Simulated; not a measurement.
# Cs2Rb2Br6, r2SCAN: a self-consistent calculation at fixed positions

Program: an electronic-structure code (development build), plane waves with its own PAW datasets. The cell is a known structure type with other elements put in, at an estimated volume. It was generated, and needn't be a real material.

## Input

Lengths are in Å, energies in eV and positions fractional. Keys for the starting density, mixing and convergence are left out.

```yaml
crystal:
  lattice:
    - [7.980234, 0.0, 0.0]
    - [-3.990117, 6.911087, 0.0]
    - [0.0, 0.0, 6.683345]
  atoms:
    - { symbol: Cs, position: [0.3333, 0.6667, 0.75] }
    - { symbol: Cs, position: [0.6666, 0.3333, 0.25] }
    - { symbol: Rb, position: [0.0, 0.0, 0.0] }
    - { symbol: Rb, position: [0.0, 0.0, 0.5] }
    - { symbol: Br, position: [0.1545, 0.8455, 0.25] }
    - { symbol: Br, position: [0.309, 0.1545, 0.75] }
    - { symbol: Br, position: [0.1545, 0.309, 0.25] }
    - { symbol: Br, position: [0.8455, 0.1545, 0.75] }
    - { symbol: Br, position: [0.691, 0.8455, 0.25] }
    - { symbol: Br, position: [0.8455, 0.691, 0.75] }
kpoints:
  mp_grid: { grid: [3, 3, 3], shift: [0.0, 0.0, 0.5] }
magnetization:
  spin_polarized: false
scf:
  occupations: { method: fermi_dirac, width: 0.0631 }
  lower_state_search: "off"
hamiltonian:
  pseudopotentials: { kind: paw }
  xc: r2scan
basis:
  ecutwfc: 500
```

## Result

- Free energy: -34692.2643 eV per cell, -3469.2264 eV per atom (its zero depends on the PAW datasets)
- Energy extrapolated to zero smearing: -34692.1591 eV per cell
- Valence electrons: 78
- k-points at the start of the run: 8
- Spin: not polarised

Electrons near each atom are the smooth valence density's integral over a sphere (radii in Å: Cs 1.40, Rb 1.40, Br 1.40). The spheres may overlap, only waves up to 11 Å⁻¹ are summed, and the values aren't ionic charges.

| Atom | Electrons |
|---|---|
| Cs 1 | 6.66 |
| Cs 2 | 6.66 |
| Rb 3 | 7.83 |
| Rb 4 | 7.83 |
| Br 5 | 6.12 |
| Br 6 | 6.12 |
| Br 7 | 6.12 |
| Br 8 | 6.12 |
| Br 9 | 6.12 |
| Br 10 | 6.12 |

Long-wave Fourier components of the smooth valence density, as its integral over the cell times exp(-iG·r), in electrons:

| h k l | d, Å | Re | Im |
|---|---|---|---|
| 0 1 0 | 6.911 | 17.3 | 0.00 |
| 1 0 0 | 6.911 | 17.3 | 0.00 |
| 1 -1 0 | 6.911 | 17.3 | 0.00 |
| 0 1 1 | 4.804 | -2.34 | 0.00 |
| 0 1 -1 | 4.804 | 2.34 | 0.00 |
| 1 0 1 | 4.804 | 2.34 | 0.00 |
| 1 0 -1 | 4.804 | -2.34 | 0.00 |
| 1 -1 1 | 4.804 | -2.34 | 0.00 |
| 1 -1 -1 | 4.804 | 2.34 | 0.00 |
| 1 1 0 | 3.990 | 12.2 | 0.00 |
| 1 -2 0 | 3.990 | 12.2 | 0.00 |
| 2 -1 0 | 3.990 | 12.2 | 0.01 |
| 0 2 0 | 3.455 | -4.63 | 0.00 |
| 2 0 0 | 3.455 | -4.63 | 0.00 |

This state isn't known to be the ground state.
